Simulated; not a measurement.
# KNaS2, a composed functional: a self-consistent calculation at fixed positions

Program: an electronic-structure code (development build), plane waves with its own PAW datasets. The cell is a known structure type with other elements put in, at an estimated volume. It was generated, and needn't be a real material.

## Input

Lengths are in Å, energies in eV and positions fractional. Keys for the starting density, mixing and convergence are left out.

```yaml
crystal:
  lattice:
    - [1.878874, 3.254304, 0.0]
    - [-1.878874, 3.254304, 0.0]
    - [-1.878874, 1.084764, 7.431005]
  atoms:
    - { symbol: K, position: [0.0, 0.0, 0.0] }
    - { symbol: Na, position: [0.5, 0.0, 0.5] }
    - { symbol: S, position: [0.274, 0.452, 0.822] }
    - { symbol: S, position: [0.726, 0.548, 0.178] }
kpoints:
  mp_grid: { grid: [6, 6, 3], shift: [0.0, 0.5, 0.5] }
magnetization:
  spin_polarized: false
scf:
  occupations: { method: fermi_dirac }
  lower_state_search: "off"
hamiltonian:
  pseudopotentials: { kind: paw }
  xc: { exchange: r2scan, correlation: pbesol }
basis:
  ecutwfc: 500
```

## Result

- Free energy: -4851.9823 eV per cell, -1212.9956 eV per atom (its zero depends on the PAW datasets)
- Energy extrapolated to zero smearing: -4851.9038 eV per cell
- Valence electrons: 30
- k-points at the start of the run: 33
- Spin: not polarised

Electrons near each atom are the smooth valence density's integral over a sphere (radii in Å: K 1.40, Na 1.40, S 1.32). The spheres may overlap, only waves up to 11 Å⁻¹ are summed, and the values aren't ionic charges.

| Atom | Electrons |
|---|---|
| K 1 | 8.38 |
| Na 2 | 8.12 |
| S 3 | 5.20 |
| S 4 | 5.20 |

Long-wave Fourier components of the smooth valence density, as its integral over the cell times exp(-iG·r), in electrons:

| h k l | d, Å | Re | Im |
|---|---|---|---|
| 0 0 1 | 7.431 | 4.39 | 0.00 |
| 0 0 2 | 3.716 | 8.62 | 0.00 |
| 0 1 1 | 3.220 | -2.34 | 0.00 |
| 1 0 0 | 3.220 | -2.34 | 0.00 |
| 1 1 0 | 3.220 | -2.34 | 0.00 |
| 0 1 0 | 3.124 | 6.63 | 0.00 |
| 1 0 -1 | 3.124 | 6.64 | 0.00 |
| 1 1 1 | 3.124 | 6.64 | 0.00 |
| 0 1 2 | 2.810 | 15.1 | 0.00 |
| 1 0 1 | 2.810 | 15.1 | 0.00 |
| 1 1 -1 | 2.810 | 15.1 | 0.00 |
| 0 1 -1 | 2.629 | -4.56 | 0.00 |
| 1 0 -2 | 2.629 | -4.55 | 0.00 |
| 1 1 2 | 2.629 | -4.55 | 0.00 |

This state isn't known to be the ground state.
